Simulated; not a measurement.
# GdB2Ru3PrO3Co, r2SCAN: a self-consistent calculation at fixed positions

Program: an electronic-structure code (development build), plane waves with its own PAW datasets. The cell is a stack of two films. It was generated, and needn't be a real material.

## Input

Lengths are in Å, energies in eV and positions fractional. Keys for the starting density, mixing and convergence are left out.

```yaml
crystal:
  lattice:
    - [3.524007, 0.000991, 0.001102]
    - [-0.001351, -4.801498, 0.000881]
    - [0.003074, -0.001803, 9.8353]
  atoms:
    - { symbol: Gd, position: [0.404018, 0.596324, 0.219362] }
    - { symbol: B, position: [0.40536, 0.080511, 0.399745] }
    - { symbol: B, position: [0.408772, 0.083309, 0.04557] }
    - { symbol: Ru, position: [0.894516, 0.320378, 0.486182] }
    - { symbol: Ru, position: [0.910889, 0.827325, 0.482757] }
    - { symbol: Ru, position: [0.901252, 0.090919, 0.219555] }
    - { symbol: Pr, position: [0.742968, 0.165604, 0.854993] }
    - { symbol: O, position: [0.2169, 0.167172, 0.669776] }
    - { symbol: O, position: [0.739889, 0.670942, 0.673027] }
    - { symbol: O, position: [0.235598, 0.674931, 0.856445] }
    - { symbol: Co, position: [0.240375, 0.670218, 0.670345] }
kpoints:
  mp_grid: { grid: [5, 4, 2], shift: [0.0, 0.5, 0.0] }
magnetization:
  spin_polarized: false
scf:
  occupations: { method: fermi_dirac }
  lower_state_search: standard
hamiltonian:
  pseudopotentials: { kind: paw }
  xc: r2scan
basis:
  ecutwfc: 500
```

## Result

- Free energy: -41104.3156 eV per cell, -3736.7560 eV per atom (its zero depends on the PAW datasets)
- Energy extrapolated to zero smearing: -41104.0167 eV per cell
- Valence electrons: 120
- k-points at the start of the run: 20
- Spin: not polarised

Electrons near each atom are the smooth valence density's integral over a sphere (radii in Å: Gd 1.40, B 1.15, Ru 1.40, Pr 1.40, O 0.95, Co 1.39). The spheres may overlap, only waves up to 11 Å⁻¹ are summed, and the values aren't ionic charges.

| Atom | Electrons |
|---|---|
| Gd 1 | 15.84 |
| B 2 | 2.73 |
| B 3 | 2.56 |
| Ru 4 | 15.28 |
| Ru 5 | 15.48 |
| Ru 6 | 15.07 |
| Pr 7 | 10.34 |
| O 8 | 5.55 |
| O 9 | 5.81 |
| O 10 | 5.55 |
| Co 11 | 18.02 |

Long-wave Fourier components of the smooth valence density, as its integral over the cell times exp(-iG·r), in electrons:

| h k l | d, Å | Re | Im |
|---|---|---|---|
| 0 0 1 | 9.835 | -26.2 | 1.72 |
| 0 0 2 | 4.918 | -14.6 | -11.6 |
| 0 1 0 | 4.801 | -1.17 | 8.75 |
| 0 1 1 | 4.315 | -5.00 | -12.9 |
| 0 1 -1 | 4.314 | 13.1 | -1.50 |
| 1 0 0 | 3.524 | 15.9 | -1.21 |
| 0 1 2 | 3.436 | 16.9 | -0.77 |
| 0 1 -2 | 3.435 | -5.50 | -15.3 |
| 1 0 1 | 3.318 | -7.72 | -3.17 |
| 1 0 -1 | 3.317 | -28.3 | -6.34 |
| 0 0 3 | 3.278 | -17.7 | 12.3 |
| 1 0 2 | 2.865 | 0.49 | 17.9 |
| 1 0 -2 | 2.864 | 26.6 | 14.1 |
| 1 -1 0 | 2.842 | -6.06 | 21.3 |

This state isn't known to be the ground state.
